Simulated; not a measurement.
# NOH3, a composed functional: a self-consistent calculation at fixed positions

Program: an electronic-structure code (development build), plane waves with its own PAW datasets. The system is an isolated atom, molecule or cluster in a periodic box.

## Input

Lengths are in Å, energies in eV and positions fractional. Keys for the starting density, mixing and convergence are left out.

```yaml
crystal:
  lattice:
    - [10.081634, 0.0, 0.0]
    - [0.0, 9.60086, 0.0]
    - [0.0, 0.0, 9.294605]
  atoms:
    - { symbol: "N", position: [0.525763326, 0.513356471, 0.539999688] }
    - { symbol: O, position: [0.482732601, 0.446680203, 0.427877264] }
    - { symbol: H, position: [0.605525232, 0.562978958, 0.515419973] }
    - { symbol: H, position: [0.456989216, 0.585771461, 0.572122736] }
    - { symbol: H, position: [0.394474768, 0.414228539, 0.454286499] }
kpoints:
  mp_grid: { grid: [1, 1, 1], shift: [0.0, 0.0, 0.0] }
magnetization:
  spin_polarized: false
scf:
  occupations: { method: fermi_dirac, width: 0.0626 }
  lower_state_search: "off"
hamiltonian:
  pseudopotentials: { kind: paw }
  xc: { exchange: slater, correlation: lyp }
basis:
  ecutwfc: 420
```

## Result

- Free energy: -958.0379 eV per cell, -191.6076 eV per atom (its zero depends on the PAW datasets)
- Energy extrapolated to zero smearing: -958.0379 eV per cell
- Valence electrons: 14
- k-points at the start of the run: 1
- Spin: not polarised

Electrons near each atom are the smooth valence density's integral over a sphere (radii in Å: N 1.02, O 0.95, H 0.66). The spheres may overlap, only waves up to 11 Å⁻¹ are summed, and the values aren't ionic charges.

| Atom | Electrons |
|---|---|
| N 1 | 5.82 |
| O 2 | 6.10 |
| H 3 | 1.06 |
| H 4 | 0.95 |
| H 5 | 1.03 |

Long-wave Fourier components of the smooth valence density, as its integral over the cell times exp(-iG·r), in electrons:

| h k l | d, Å | Re | Im |
|---|---|---|---|
| 1 0 0 | 10.082 | -13.1 | 0.04 |
| 0 1 0 | 9.601 | -12.8 | -1.27 |
| 0 0 1 | 9.295 | -12.4 | -1.14 |
| 1 1 0 | 6.953 | 11.4 | 1.13 |
| 1 -1 0 | 6.953 | 12.5 | -1.33 |
| 1 0 1 | 6.834 | 11.0 | 1.01 |
| 1 0 -1 | 6.834 | 12.2 | -1.20 |
| 0 1 1 | 6.678 | 10.1 | 2.03 |
| 0 1 -1 | 6.678 | 12.6 | 0.06 |
| 1 1 1 | 5.567 | -8.44 | -1.68 |
| 1 1 -1 | 5.567 | -11.8 | -0.06 |
| 1 -1 1 | 5.567 | -11.7 | 0.05 |
| 1 -1 -1 | 5.567 | -10.5 | 2.27 |
| 2 0 0 | 5.041 | 10.7 | 0.00 |

This state isn't known to be the ground state.
